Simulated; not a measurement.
# CoO3Ca2, PBE +U with spin-orbit coupling: a self-consistent calculation at fixed positions

Program: an electronic-structure code (development build), plane waves with its own PAW datasets. The cell is strained, with displaced atoms. It was generated, and needn't be a real material.

## Input

Lengths are in Å, energies in eV and positions fractional. Keys for the starting density, mixing and convergence are left out.

```yaml
crystal:
  lattice:
    - [2.496631, 2.246436, -0.003514]
    - [2.477697, -2.226357, -0.033751]
    - [1.662724, -0.064828, -10.312598]
  atoms:
    - { symbol: Co, position: [0.731739, 0.694743, 0.489166], spin: 3, spin_axis: [0.13971, -0.46461, 0.87442] }
    - { symbol: O, position: [0.173582, 0.16742, 0.506643] }
    - { symbol: O, position: [0.83543, 0.821954, 0.324312] }
    - { symbol: Ca, position: [0.298928, 0.283343, 0.27721] }
    - { symbol: Ca, position: [0.163961, 0.199713, 0.709204] }
    - { symbol: O, position: [0.706874, 0.717896, 0.656127] }
kpoints:
  mp_grid: { grid: [5, 6, 2], shift: [0.5, 0.5, 0.0] }
magnetization:
  noncollinear: true
  spin_orbit: true
scf:
  occupations: { method: fermi_dirac }
hamiltonian:
  pseudopotentials: { kind: paw_fr }
  xc: pbe
  hubbard:
    projectors: all-electron-ortho-atomic
    sites: [{ species: Co, l: d, u_eff: 5.63 }]
basis:
  ecutwfc: 420
```

## Result

- Free energy: -10463.2310 eV per cell, -1743.8718 eV per atom (its zero depends on the PAW datasets)
- Energy extrapolated to zero smearing: -10463.2114 eV per cell
- Valence electrons: 55
- k-points at the start of the run: 60
- Spin: spinor wavefunctions
- Total spin moment of the cell: about (-0.2, 0.2, 2.6) μB

Electrons near each atom are the smooth valence density's integral over a sphere (radii in Å: Co 1.39, O 0.95, Ca 1.40). The spheres may overlap, only waves up to 11 Å⁻¹ are summed, and the values aren't ionic charges. The spin moments are the program's own, under a smooth weight round each atom that overlaps its neighbours', so an atom can show some of a neighbour's spin and they needn't add up to the total.

| Atom | Electrons | Spin moment (x, y, z), μB |
|---|---|---|
| Co 1 | 17.40 | -0.17, 0.20, 2.35 |
| O 2 | 5.62 | -0.01, 0.01, 0.12 |
| O 3 | 5.79 | -0.02, 0.02, 0.25 |
| Ca 4 | 8.65 | 0.00, 0.00, 0.01 |
| Ca 5 | 8.73 | 0.00, 0.00, 0.01 |
| O 6 | 5.75 | -0.01, 0.02, 0.21 |

Eigenvalues of the Hubbard occupation matrices (spin and orbital together):

- Co 1 3d: 0.07 0.10 0.23 0.87 0.99 0.99 0.99 0.99 1.00 1.00

Long-wave Fourier components of the smooth valence density, as its integral over the cell times exp(-iG·r), in electrons:

| h k l | d, Å | Re | Im |
|---|---|---|---|
| 0 0 1 | 10.299 | -32.3 | -1.38 |
| 0 0 2 | 5.150 | 0.77 | -0.35 |
| 0 0 3 | 3.433 | -0.37 | 0.70 |
| 1 0 0 | 3.322 | 3.23 | 6.41 |
| 0 1 0 | 3.288 | -0.26 | 5.43 |
| 1 0 1 | 3.261 | -1.36 | -8.92 |
| 0 1 1 | 3.249 | 2.04 | -9.29 |
| 1 0 -1 | 3.071 | -1.78 | -11.9 |
| 0 1 -1 | 3.027 | 0.66 | -10.4 |
| 0 1 2 | 2.938 | -5.02 | 13.6 |
| 1 0 2 | 2.932 | -2.79 | 13.8 |
| 1 0 -2 | 2.670 | 0.44 | 11.9 |
| 0 1 -2 | 2.630 | -1.33 | 11.9 |
| 0 0 4 | 2.575 | 17.6 | 2.57 |

This state isn't known to be the ground state.
